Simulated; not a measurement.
# Mo4S8Ga, PBE: a self-consistent calculation at fixed positions

Program: an electronic-structure code (development build), plane waves with its own PAW datasets. The cell is disordered. It was generated, and needn't be a real material.

## Input

Lengths are in Å, energies in eV and positions fractional. Keys for the starting density, mixing and convergence are left out.

```yaml
crystal:
  lattice:
    - [6.625641, 0.222477, 0.865758]
    - [0.43421, 8.071141, -0.366007]
    - [-0.048376, -0.248638, 4.764048]
  atoms:
    - { symbol: Mo, position: [0.572374, 0.25557, 0.656222] }
    - { symbol: Mo, position: [0.156453, 0.177483, 0.463492] }
    - { symbol: Mo, position: [0.960949, 0.532232, 0.492418] }
    - { symbol: Mo, position: [0.134591, 0.720047, 0.991128] }
    - { symbol: S, position: [0.802907, 0.317343, 0.098805] }
    - { symbol: S, position: [0.890565, 0.019835, 0.145163] }
    - { symbol: S, position: [0.450908, 0.561356, 0.227596] }
    - { symbol: S, position: [0.013386, 0.873155, 0.532297] }
    - { symbol: S, position: [0.740379, 0.803712, 0.864254] }
    - { symbol: S, position: [0.527732, 0.086124, 0.137352] }
    - { symbol: S, position: [0.684145, 0.773282, 0.362919] }
    - { symbol: S, position: [0.516345, 0.600428, 0.720812] }
    - { symbol: Ga, position: [0.401463, 0.933947, 0.708107] }
kpoints:
  mp_grid: { grid: [3, 3, 4], shift: [0.0, 0.0, 0.5] }
magnetization:
  spin_polarized: false
scf:
  occupations: { method: fermi_dirac, width: 0.018 }
  lower_state_search: "off"
hamiltonian:
  pseudopotentials: { kind: paw }
  xc: pbe
basis:
  ecutwfc: 420
```

## Result

- Free energy: -30809.1302 eV per cell, -2369.9331 eV per atom (its zero depends on the PAW datasets)
- Energy extrapolated to zero smearing: -30809.1203 eV per cell
- Valence electrons: 117
- k-points at the start of the run: 18
- Spin: not polarised

Electrons near each atom are the smooth valence density's integral over a sphere (radii in Å: Mo 1.40, S 1.32, Ga 1.40). The spheres may overlap, only waves up to 11 Å⁻¹ are summed, and the values aren't ionic charges.

| Atom | Electrons |
|---|---|
| Mo 1 | 12.15 |
| Mo 2 | 12.15 |
| Mo 3 | 12.17 |
| Mo 4 | 12.25 |
| S 5 | 5.12 |
| S 6 | 5.30 |
| S 7 | 5.15 |
| S 8 | 5.33 |
| S 9 | 5.46 |
| S 10 | 5.28 |
| S 11 | 5.38 |
| S 12 | 5.31 |
| Ga 13 | 11.95 |

Long-wave Fourier components of the smooth valence density, as the integral over the cell of the density times exp(-iG·r), in electrons:

| h k l | d, Å | Re | Im |
|---|---|---|---|
| 0 1 0 | 8.017 | 6.10 | 6.75 |
| 1 0 0 | 6.611 | -0.46 | -0.93 |
| 1 1 0 | 5.351 | -4.27 | 0.91 |
| 1 -1 0 | 4.882 | -11.6 | -14.3 |
| 0 0 1 | 4.710 | -14.6 | 8.79 |
| 0 1 -1 | 4.268 | 5.89 | 8.37 |
| 1 0 1 | 4.088 | 0.28 | -12.8 |
| 0 2 0 | 4.009 | -8.59 | -7.16 |
| 0 1 1 | 3.882 | -1.02 | 18.3 |
| 1 -1 1 | 3.697 | 2.08 | -5.23 |
| 1 0 -1 | 3.625 | -6.58 | 16.7 |
| 1 1 1 | 3.589 | 18.6 | 11.1 |
| 1 2 0 | 3.579 | -7.41 | -5.65 |
| 1 1 -1 | 3.484 | 15.8 | 14.2 |

This state isn't known to be the ground state.
